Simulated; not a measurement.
# Co4H4C2, PBE +U: a self-consistent calculation at fixed positions

Program: an electronic-structure code (development build), plane waves with its own PAW datasets. The cell is a known structure type with other elements put in, at an estimated volume. It was generated, and needn't be a real material.

## Input

Lengths are in Å, energies in eV and positions fractional. Keys for the starting density, mixing and convergence are left out.

```yaml
crystal:
  lattice:
    - [1.69780629, 2.94068681, 0.0]
    - [-1.69780528, 2.94068681, 3.46668258]
    - [3.39561157, 0.0, 3.46668258]
  atoms:
    - { symbol: Co, position: [0.25, 0.4167, 0.0833], spin: 3.0 }
    - { symbol: Co, position: [0.75, 0.9167, 0.5833], spin: 3.0 }
    - { symbol: Co, position: [0.24995, 0.08335, 0.41665], spin: -3.0 }
    - { symbol: Co, position: [0.74995, 0.58335, 0.91665], spin: -3.0 }
    - { symbol: H, position: [0.0, 0.3333, 0.6667], spin: 0.0 }
    - { symbol: H, position: [0.5, 0.8333, 0.1667], spin: 0.0 }
    - { symbol: H, position: [5.0e-05, 0.66665, 0.33335], spin: 0.0 }
    - { symbol: H, position: [0.50005, 0.16665, 0.83335], spin: 0.0 }
    - { symbol: C, position: [0.0, 0.0, 0.0], spin: 0.0 }
    - { symbol: C, position: [0.5, 0.5, 0.5], spin: 0.0 }
kpoints:
  mp_grid: { grid: [6, 4, 4], shift: [0.0, 0.5, 0.5] }
magnetization:
  spin_polarized: true
scf:
  occupations: { method: fermi_dirac }
hamiltonian:
  pseudopotentials: { kind: paw }
  xc: pbe
  hubbard:
    projectors: all-electron-ortho-atomic
    sites: [{ species: Co, l: d, u_eff: 4.37 }]
basis:
  ecutwfc: 420
```

## Result

- Free energy: -21039.7774 eV per cell, -2103.9777 eV per atom (its zero depends on the PAW datasets)
- Energy extrapolated to zero smearing: -21039.7228 eV per cell
- Valence electrons: 80
- k-points at the start of the run: 48 (the crystal's symmetry wasn't imposed)
- Spin: collinear
- Total spin moment of the cell: about -7.0 μB

Electrons near each atom are the smooth valence density's integral over a sphere (radii in Å: Co 1.39, H 0.66, C 1.06). The spheres may overlap, only waves up to 11 Å⁻¹ are summed, and the values aren't ionic charges. The spin moments are the program's own, from other spheres that don't overlap.

| Atom | Electrons | Spin moment, μB |
|---|---|---|
| Co 1 | 17.99 | -1.58 |
| Co 2 | 17.99 | -1.58 |
| Co 3 | 17.99 | -1.58 |
| Co 4 | 17.99 | -1.58 |
| H 5 | 0.60 | 0.00 |
| H 6 | 0.60 | 0.00 |
| H 7 | 0.60 | 0.00 |
| H 8 | 0.60 | 0.00 |
| C 9 | 3.21 | -0.03 |
| C 10 | 3.21 | -0.03 |

Long-wave Fourier components of the smooth valence density, as its integral over the cell times exp(-iG·r), in electrons:

| h k l | d, Å | Re | Im |
|---|---|---|---|
| 0 1 1 | 3.467 | -45.9 | 0.00 |
| 1 1 0 | 2.941 | -21.8 | 0.00 |
| 1 0 1 | 2.941 | -21.8 | -0.01 |
| 0 1 -1 | 2.941 | -21.8 | 0.01 |
| 1 0 -1 | 2.243 | 23.0 | 0.00 |
| 1 2 1 | 2.243 | 23.0 | 0.00 |
| 1 -1 0 | 2.243 | 23.0 | 0.01 |
| 1 1 2 | 2.243 | 23.0 | 0.01 |
| 0 0 2 | 2.243 | 23.0 | 0.01 |
| 0 2 0 | 2.243 | 23.0 | -0.01 |
| 0 2 2 | 1.733 | 36.4 | 0.00 |
| 2 1 1 | 1.698 | 35.4 | 0.01 |
| 1 2 -1 | 1.698 | 35.4 | -0.01 |
| 1 -1 2 | 1.698 | 35.4 | 0.02 |

This state isn't known to be the ground state.
